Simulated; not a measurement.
# CoCr, LDA with spin-orbit coupling: a self-consistent calculation at fixed positions

Program: an electronic-structure code (development build), plane waves with its own PAW datasets. The cell is a known structure type with other elements put in, at an estimated volume. It was generated, and needn't be a real material.

## Input

Lengths are in Å, energies in eV and positions fractional. Keys for the starting density, mixing and convergence are left out.

```yaml
crystal:
  lattice:
    - [2.47492462, 0.0, 0.0]
    - [-1.23746231, 2.14334759, 0.0]
    - [0.0, 0.0, 4.00937788]
  atoms:
    - { symbol: Co, position: [0.333333333, 0.666666667, 0.25], spin: 2.72, spin_axis: [-0.31932, 0.90086, -0.29408] }
    - { symbol: Cr, position: [0.666666667, 0.333333333, 0.75], spin: 2.72, spin_axis: [0.86365, -0.36305, -0.34972] }
kpoints:
  mp_grid: { grid: [8, 8, 5], shift: [0.0, 0.0, 0.0] }
magnetization:
  noncollinear: true
  spin_orbit: true
scf:
  occupations: { method: fermi_dirac }
hamiltonian:
  pseudopotentials: { kind: paw_fr }
  xc: lda
basis:
  ecutwfc: 420
```

## Result

The moments were held by a constraint that the input above leaves out: spin_locking {"lock_directions": true}.

- Free energy: -8386.1114 eV per cell, -4193.0557 eV per atom (its zero depends on the PAW datasets)
- Energy extrapolated to zero smearing: -8386.0681 eV per cell
- Valence electrons: 31
- k-points at the start of the run: 320
- Spin: spinor wavefunctions
- Total spin moment of the cell: about (0.0, 0.0, 0.0) μB

Electrons near each atom are the smooth valence density's integral over a sphere (radii in Å: Co 1.39, Cr 1.40). The spheres may overlap, only waves up to 11 Å⁻¹ are summed, and the values aren't ionic charges. The spin moments are the program's own, under a smooth weight round each atom that overlaps its neighbours', so an atom can show some of a neighbour's spin and they needn't add up to the total.

| Atom | Electrons | Spin moment (x, y, z), μB |
|---|---|---|
| Co 1 | 17.25 | -0.01, 0.02, -0.01 |
| Cr 2 | 14.16 | 0.00, 0.00, 0.00 |

Long-wave Fourier components of the smooth valence density, as its integral over the cell times exp(-iG·r), in electrons:

| h k l | d, Å | Re | Im |
|---|---|---|---|
| 0 0 1 | 4.009 | 0.00 | -3.19 |
| 1 0 0 | 2.143 | -8.56 | -2.65 |
| 1 -1 0 | 2.143 | -8.56 | 2.65 |
| 0 1 0 | 2.143 | -8.56 | 2.65 |
| 0 0 2 | 2.005 | -16.1 | 0.00 |
| 1 0 1 | 1.890 | -13.1 | 1.46 |
| 1 0 -1 | 1.890 | 13.1 | -1.46 |
| 1 -1 1 | 1.890 | 13.1 | 1.46 |
| 1 -1 -1 | 1.890 | -13.1 | -1.46 |
| 0 1 1 | 1.890 | 13.1 | 1.46 |
| 0 1 -1 | 1.890 | -13.1 | -1.46 |
| 1 0 2 | 1.464 | 5.55 | 2.20 |
| 1 0 -2 | 1.464 | 5.55 | 2.20 |
| 1 -1 2 | 1.464 | 5.55 | -2.20 |
